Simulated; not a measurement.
# H2Nb, PBE: a self-consistent calculation at fixed positions

Program: an electronic-structure code (development build), plane waves with its own PAW datasets. The cell is a crystal's, with a point defect. It was generated, and needn't be a real material.

## Input

Lengths are in Å, energies in eV and positions fractional. Keys for the starting density, mixing and convergence are left out.

```yaml
crystal:
  lattice:
    - [0.000425, 2.313661, 2.317245]
    - [2.315099, -0.000469, 2.318139]
    - [2.313321, 2.312777, 0.001309]
  atoms:
    - { symbol: H, position: [0.979668, 0.04504, 0.996702] }
    - { symbol: Nb, position: [0.239768, 0.217784, 0.206449] }
    - { symbol: H, position: [0.656065, 0.748804, 0.817836] }
kpoints:
  mp_grid: { grid: [7, 7, 7], shift: [0.5, 0.0, 0.5] }
magnetization:
  spin_polarized: false
scf:
  occupations: { method: fermi_dirac, width: 0.0239 }
  lower_state_search: "off"
hamiltonian:
  pseudopotentials: { kind: paw }
  xc: pbe
basis:
  ecutwfc: 420
```

## Result

- Free energy: -4583.8271 eV per cell, -1527.9424 eV per atom (its zero depends on the PAW datasets)
- Energy extrapolated to zero smearing: -4583.8255 eV per cell
- Valence electrons: 15
- k-points at the start of the run: 172
- Spin: not polarised

Electrons near each atom are the smooth valence density's integral over a sphere (radii in Å: H 0.66, Nb 1.40). The spheres may overlap, only waves up to 11 Å⁻¹ are summed, and the values aren't ionic charges.

| Atom | Electrons |
|---|---|
| H 1 | 0.76 |
| Nb 2 | 11.38 |
| H 3 | 0.63 |

Long-wave Fourier components of the smooth valence density, as its integral over the cell times exp(-iG·r), in electrons:

| h k l | d, Å | Re | Im |
|---|---|---|---|
| 0 1 0 | 2.674 | 1.76 | -5.37 |
| 1 1 1 | 2.673 | -2.38 | 4.31 |
| 1 0 0 | 2.673 | 0.60 | -5.31 |
| 0 0 1 | 2.671 | 2.44 | -5.12 |
| 1 1 0 | 2.317 | -4.46 | -1.62 |
| 0 1 1 | 2.314 | -4.11 | -2.12 |
| 1 0 1 | 2.313 | -4.44 | -1.58 |
| 1 2 1 | 1.638 | 2.34 | 1.47 |
| 2 1 1 | 1.637 | 2.51 | 1.53 |
| 0 1 -1 | 1.637 | 2.95 | -0.14 |
| 1 0 -1 | 1.637 | 2.78 | -0.20 |
| 1 -1 0 | 1.637 | 2.90 | -0.01 |
| 1 1 2 | 1.636 | 2.22 | 1.56 |
| 1 2 0 | 1.397 | -0.32 | 0.97 |

This state isn't known to be the ground state.
